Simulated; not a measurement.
# NiAg2O2, r2SCAN: a self-consistent calculation at fixed positions

Program: an electronic-structure code (development build), plane waves with its own PAW datasets. The cell matches entry 1509683 of the Crystallography Open Database, at 0.976 times its volume per atom.

## Input

Lengths are in Å, energies in eV and positions fractional. Keys for the starting density, mixing and convergence are left out.

```yaml
crystal:
  lattice:
    - [1.4478294, 0.83590537, 7.9454604]
    - [-1.4478294, 0.83590537, 7.9454604]
    - [0.0, -1.67181073, 7.9454604]
  atoms:
    - { symbol: Ni, position: [0.0, 0.0, 0.0] }
    - { symbol: Ag, position: [0.21395, 0.21395, 0.21395] }
    - { symbol: Ag, position: [0.78605, 0.78605, 0.78605] }
    - { symbol: O, position: [0.37589, 0.37589, 0.37589] }
    - { symbol: O, position: [0.62411, 0.62411, 0.62411] }
kpoints:
  mp_grid: { grid: [7, 7, 7], shift: [0.5, 0.5, 0.5] }
magnetization:
  spin_polarized: false
scf:
  occupations: { method: fermi_dirac }
  lower_state_search: "off"
hamiltonian:
  pseudopotentials: { kind: paw }
  xc: r2scan
basis:
  ecutwfc: 500
```

## Result

- Free energy: -22187.8903 eV per cell, -4437.5781 eV per atom (its zero depends on the PAW datasets)
- Energy extrapolated to zero smearing: -22187.8389 eV per cell
- Valence electrons: 68
- k-points at the start of the run: 44
- Spin: not polarised

Electrons near each atom are the smooth valence density's integral over a sphere (radii in Å: Ni 1.38, Ag 1.40, O 0.95). The spheres may overlap, only waves up to 11 Å⁻¹ are summed, and the values aren't ionic charges.

| Atom | Electrons |
|---|---|
| Ni 1 | 18.42 |
| Ag 2 | 18.10 |
| Ag 3 | 18.10 |
| O 4 | 5.66 |
| O 5 | 5.66 |

Long-wave Fourier components of the smooth valence density, as its integral over the cell times exp(-iG·r), in electrons:

| h k l | d, Å | Re | Im |
|---|---|---|---|
| 1 1 1 | 7.946 | 2.74 | 0.00 |
| 2 2 2 | 3.973 | 8.55 | 0.00 |
| 3 3 3 | 2.648 | 27.0 | 0.00 |
| 0 1 0 | 2.494 | 11.6 | 0.00 |
| 1 0 0 | 2.494 | 11.6 | 0.00 |
| 0 0 1 | 2.494 | 11.6 | 0.00 |
| 0 1 1 | 2.454 | -6.98 | 0.00 |
| 1 0 1 | 2.454 | -6.98 | 0.00 |
| 1 1 0 | 2.454 | -6.98 | 0.00 |
| 1 2 1 | 2.311 | 16.8 | 0.00 |
| 2 1 1 | 2.311 | 16.8 | 0.00 |
| 1 1 2 | 2.311 | 16.8 | 0.00 |
| 1 2 2 | 2.219 | 33.7 | 0.00 |
| 2 1 2 | 2.219 | 33.7 | 0.00 |

This state isn't known to be the ground state.
